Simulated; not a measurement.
# YTaBa2O6, a composed functional: a self-consistent calculation at fixed positions

Program: an electronic-structure code (development build), plane waves with its own PAW datasets. The cell matches entry 7117503 of the Crystallography Open Database, at 1.004 times its volume per atom.

## Input

Lengths are in Å, energies in eV and positions fractional. Keys for the starting density, mixing and convergence are left out.

```yaml
crystal:
  lattice:
    - [0.0, 4.219802, 4.219802]
    - [4.219802, 0.0, 4.219802]
    - [4.219802, 4.219802, 0.0]
  atoms:
    - { symbol: "Y", position: [0.0, 0.0, 0.0] }
    - { symbol: Ta, position: [0.5, 0.5, 0.5] }
    - { symbol: Ba, position: [0.25, 0.25, 0.25] }
    - { symbol: Ba, position: [0.75, 0.75, 0.75] }
    - { symbol: O, position: [0.74, 0.26, 0.26] }
    - { symbol: O, position: [0.26, 0.74, 0.26] }
    - { symbol: O, position: [0.26, 0.74, 0.74] }
    - { symbol: O, position: [0.74, 0.26, 0.74] }
    - { symbol: O, position: [0.26, 0.26, 0.74] }
    - { symbol: O, position: [0.74, 0.74, 0.26] }
kpoints:
  mp_grid: { grid: [4, 4, 4], shift: [0.0, 0.0, 0.0] }
magnetization:
  spin_polarized: false
scf:
  occupations: { method: fermi_dirac }
  lower_state_search: "off"
hamiltonian:
  pseudopotentials: { kind: paw }
  xc: { exchange: r2scan, correlation: pbe }
basis:
  ecutwfc: 500
```

## Result

- Free energy: -29160.2739 eV per cell, -2916.0274 eV per atom (its zero depends on the PAW datasets)
- Energy extrapolated to zero smearing: -29160.2739 eV per cell
- Valence electrons: 80
- k-points at the start of the run: 8
- Spin: not polarised

Electrons near each atom are the smooth valence density's integral over a sphere (radii in Å: Y 1.40, Ta 1.40, Ba 1.40, O 0.95). The spheres may overlap, only waves up to 11 Å⁻¹ are summed, and the values aren't ionic charges.

| Atom | Electrons |
|---|---|
| Y 1 | 9.25 |
| Ta 2 | 11.61 |
| Ba 3 | 7.35 |
| Ba 4 | 7.35 |
| O 5 | 5.78 |
| O 6 | 5.78 |
| O 7 | 5.78 |
| O 8 | 5.78 |
| O 9 | 5.78 |
| O 10 | 5.78 |

Long-wave Fourier components of the smooth valence density, as its integral over the cell times exp(-iG·r), in electrons:

| h k l | d, Å | Re | Im |
|---|---|---|---|
| 0 0 1 | 4.873 | -3.66 | 0.00 |
| 0 1 0 | 4.873 | -3.66 | 0.00 |
| 1 0 0 | 4.873 | -3.66 | 0.00 |
| 1 1 1 | 4.873 | -3.66 | 0.00 |
| 0 1 1 | 4.220 | 15.6 | 0.00 |
| 1 0 1 | 4.220 | 15.6 | 0.00 |
| 1 1 0 | 4.220 | 15.6 | 0.00 |
| 0 1 -1 | 2.984 | 9.34 | 0.00 |
| 1 0 -1 | 2.984 | 9.34 | 0.00 |
| 1 1 2 | 2.984 | 9.34 | 0.00 |
| 1 2 1 | 2.984 | 9.34 | 0.00 |
| 1 -1 0 | 2.984 | 9.34 | 0.00 |
| 2 1 1 | 2.984 | 9.34 | 0.00 |
| 1 1 -1 | 2.545 | -0.37 | 0.00 |

This state isn't known to be the ground state.
